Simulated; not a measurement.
# YPd2Ge2, PBEsol: a self-consistent calculation at fixed positions

Program: an electronic-structure code (development build), plane waves with its own PAW datasets. The cell is a known structure type with other elements put in, then strained and with its atoms displaced. It was generated, and needn't be a real material.

## Input

Lengths are in Å, energies in eV and positions fractional. Keys for the starting density, mixing and convergence are left out.

```yaml
crystal:
  lattice:
    - [0.039477, 4.264356, -0.071791]
    - [4.14693, 0.039477, -0.022254]
    - [2.119752, 2.237561, -5.082158]
  atoms:
    - { symbol: "Y", position: [0.043901, 0.935039, 0.976962] }
    - { symbol: Pd, position: [0.733861, 0.329132, 0.447085] }
    - { symbol: Pd, position: [0.195194, 0.674454, 0.532366] }
    - { symbol: Ge, position: [0.39508, 0.367936, 0.231554] }
    - { symbol: Ge, position: [0.613808, 0.652634, 0.718908] }
kpoints:
  mp_grid: { grid: [5, 5, 4], shift: [0.0, 0.5, 0.0] }
magnetization:
  spin_polarized: false
scf:
  occupations: { method: fermi_dirac }
  lower_state_search: "off"
hamiltonian:
  pseudopotentials: { kind: paw }
  xc: pbesol
basis:
  ecutwfc: 420
```

## Result

- Free energy: -26118.5823 eV per cell, -5223.7165 eV per atom (its zero depends on the PAW datasets)
- Energy extrapolated to zero smearing: -26118.5417 eV per cell
- Valence electrons: 75
- k-points at the start of the run: 51
- Spin: not polarised

Electrons near each atom are the smooth valence density's integral over a sphere (radii in Å: Y 1.40, Pd 1.40, Ge 1.40). The spheres may overlap, only waves up to 11 Å⁻¹ are summed, and the values aren't ionic charges.

| Atom | Electrons |
|---|---|
| Y 1 | 8.87 |
| Pd 2 | 17.71 |
| Pd 3 | 17.66 |
| Ge 4 | 13.37 |
| Ge 5 | 13.52 |

Long-wave Fourier components of the smooth valence density, as its integral over the cell times exp(-iG·r), in electrons:

| h k l | d, Å | Re | Im |
|---|---|---|---|
| 0 0 1 | 5.033 | -22.3 | -0.87 |
| 1 0 1 | 3.973 | -2.56 | -1.47 |
| 1 0 0 | 3.878 | -7.25 | -0.66 |
| 0 1 1 | 3.848 | -4.87 | 2.35 |
| 0 1 0 | 3.820 | -20.3 | 3.71 |
| 1 1 1 | 3.000 | 3.17 | -3.37 |
| 1 -1 0 | 2.945 | 1.74 | -7.54 |
| 1 0 2 | 2.680 | 10.8 | 1.23 |
| 0 1 2 | 2.621 | 16.2 | 5.92 |
| 1 1 2 | 2.613 | 22.2 | 8.43 |
| 0 1 -1 | 2.595 | 32.0 | -3.03 |
| 1 0 -1 | 2.594 | 7.76 | -5.16 |
| 1 -1 1 | 2.560 | 14.9 | 1.82 |
| 1 1 0 | 2.542 | 20.0 | 4.02 |

This state isn't known to be the ground state.
